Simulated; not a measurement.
# KBe17O18, r2SCAN: a self-consistent calculation at fixed positions

Program: an electronic-structure code (development build), plane waves with its own PAW datasets. The cell is a crystal's, with a point defect. It was generated, and needn't be a real material.

## Input

Lengths are in Å, energies in eV and positions fractional. Keys for the starting density, mixing and convergence are left out.

```yaml
crystal:
  lattice:
    - [8.13872576, 0.0, 0.0]
    - [-4.06936288, 7.04834327, 0.0]
    - [0.0, 0.0, 4.38134737]
  atoms:
    - { symbol: K, position: [0.111111111, 0.888888889, 0.0] }
    - { symbol: Be, position: [0.111111111, 0.222222222, 0.0] }
    - { symbol: Be, position: [0.111111111, 0.555555556, 0.0] }
    - { symbol: Be, position: [0.444444444, 0.888888889, 0.0] }
    - { symbol: Be, position: [0.444444444, 0.222222222, 0.0] }
    - { symbol: Be, position: [0.444444444, 0.555555556, 0.0] }
    - { symbol: Be, position: [0.777777778, 0.888888889, 0.0] }
    - { symbol: Be, position: [0.777777778, 0.222222222, 0.0] }
    - { symbol: Be, position: [0.777777778, 0.555555556, 0.0] }
    - { symbol: Be, position: [0.222222222, 0.777777778, 0.5] }
    - { symbol: Be, position: [0.222222222, 0.111111111, 0.5] }
    - { symbol: Be, position: [0.222222222, 0.444444444, 0.5] }
    - { symbol: Be, position: [0.555555556, 0.777777778, 0.5] }
    - { symbol: Be, position: [0.555555556, 0.111111111, 0.5] }
    - { symbol: Be, position: [0.555555556, 0.444444444, 0.5] }
    - { symbol: Be, position: [0.888888889, 0.777777778, 0.5] }
    - { symbol: Be, position: [0.888888889, 0.111111111, 0.5] }
    - { symbol: Be, position: [0.888888889, 0.444444444, 0.5] }
    - { symbol: O, position: [0.111111111, 0.888888889, 0.379], spin: 0.25 }
    - { symbol: O, position: [0.111111111, 0.222222222, 0.379] }
    - { symbol: O, position: [0.111111111, 0.555555556, 0.379] }
    - { symbol: O, position: [0.444444444, 0.888888889, 0.379] }
    - { symbol: O, position: [0.444444444, 0.222222222, 0.379] }
    - { symbol: O, position: [0.444444444, 0.555555556, 0.379] }
    - { symbol: O, position: [0.777777778, 0.888888889, 0.379] }
    - { symbol: O, position: [0.777777778, 0.222222222, 0.379] }
    - { symbol: O, position: [0.777777778, 0.555555556, 0.379] }
    - { symbol: O, position: [0.222222222, 0.777777778, 0.879], spin: 0.25 }
    - { symbol: O, position: [0.222222222, 0.111111111, 0.879], spin: 0.25 }
    - { symbol: O, position: [0.222222222, 0.444444444, 0.879] }
    - { symbol: O, position: [0.555555556, 0.777777778, 0.879] }
    - { symbol: O, position: [0.555555556, 0.111111111, 0.879] }
    - { symbol: O, position: [0.555555556, 0.444444444, 0.879] }
    - { symbol: O, position: [0.888888889, 0.777777778, 0.879], spin: 0.25 }
    - { symbol: O, position: [0.888888889, 0.111111111, 0.879] }
    - { symbol: O, position: [0.888888889, 0.444444444, 0.879] }
kpoints:
  mp_grid: { grid: [3, 3, 4], shift: [0.0, 0.0, 0.5] }
magnetization:
  spin_polarized: true
scf:
  occupations: { method: fermi_dirac }
hamiltonian:
  pseudopotentials: { kind: paw }
  xc: r2scan
basis:
  ecutwfc: 500
```

## Result

- Free energy: -13399.4733 eV per cell, -372.2076 eV per atom (its zero depends on the PAW datasets)
- Energy extrapolated to zero smearing: -13399.3959 eV per cell
- Valence electrons: 151
- k-points at the start of the run: 8
- Spin: collinear
- Total spin moment of the cell: about 1.0 μB

Electrons near each atom are the smooth valence density's integral over a sphere (radii in Å: K 1.40, Be 1.31, O 0.95). The spheres may overlap, only waves up to 11 Å⁻¹ are summed, and the values aren't ionic charges. The spin moments are the program's own, from other spheres that don't overlap.

| Atom | Electrons | Spin moment, μB |
|---|---|---|
| K 1 | 12.53 | 0.22 |
| Be 2 | 4.33 | 0.00 |
| Be 3 | 4.34 | 0.00 |
| Be 4 | 4.34 | 0.00 |
| Be 5 | 4.33 | 0.00 |
| Be 6 | 4.32 | 0.00 |
| Be 7 | 4.33 | 0.00 |
| Be 8 | 4.32 | 0.00 |
| Be 9 | 4.33 | 0.00 |
| Be 10 | 4.35 | 0.00 |
| Be 11 | 4.34 | 0.00 |
| Be 12 | 4.32 | 0.00 |
| Be 13 | 4.32 | 0.00 |
| Be 14 | 4.33 | 0.00 |
| Be 15 | 4.32 | 0.00 |
| Be 16 | 4.34 | 0.00 |
| Be 17 | 4.33 | 0.00 |
| Be 18 | 4.33 | 0.00 |
| O 19 | 6.09 | 0.11 |
| O 20 | 5.96 | 0.00 |
| O 21 | 5.96 | 0.00 |
| O 22 | 5.96 | 0.00 |
| O 23 | 5.96 | 0.00 |
| O 24 | 5.96 | 0.00 |
| O 25 | 5.96 | 0.00 |
| O 26 | 5.96 | 0.00 |
| O 27 | 5.96 | 0.00 |
| O 28 | 6.09 | 0.14 |
| O 29 | 6.09 | 0.14 |
| O 30 | 5.96 | 0.01 |
| O 31 | 5.96 | 0.01 |
| O 32 | 5.96 | 0.00 |
| O 33 | 5.96 | 0.01 |
| O 34 | 6.09 | 0.14 |
| O 35 | 5.96 | 0.00 |
| O 36 | 5.96 | 0.00 |

Long-wave Fourier components of the smooth valence density, as its integral over the cell times exp(-iG·r), in electrons:

| h k l | d, Å | Re | Im |
|---|---|---|---|
| 0 1 0 | 7.048 | 4.93 | 4.16 |
| 1 0 0 | 7.048 | 4.93 | -4.16 |
| 1 -1 0 | 7.048 | 1.14 | -6.35 |
| 0 0 1 | 4.381 | 5.71 | 0.05 |
| 1 1 0 | 4.069 | 5.56 | 0.00 |
| 1 -2 0 | 4.069 | -2.78 | -4.81 |
| 2 -1 0 | 4.069 | -2.78 | -4.81 |
| 0 1 1 | 3.721 | 4.02 | 3.41 |
| 0 1 -1 | 3.721 | 4.07 | 3.41 |
| 1 0 1 | 3.721 | 4.07 | -3.41 |
| 1 0 -1 | 3.721 | 4.02 | -3.41 |
| 1 -1 1 | 3.721 | 0.94 | -5.19 |
| 1 -1 -1 | 3.721 | 0.92 | -5.23 |
| 0 2 0 | 3.524 | 0.86 | 5.11 |

This state isn't known to be the ground state.
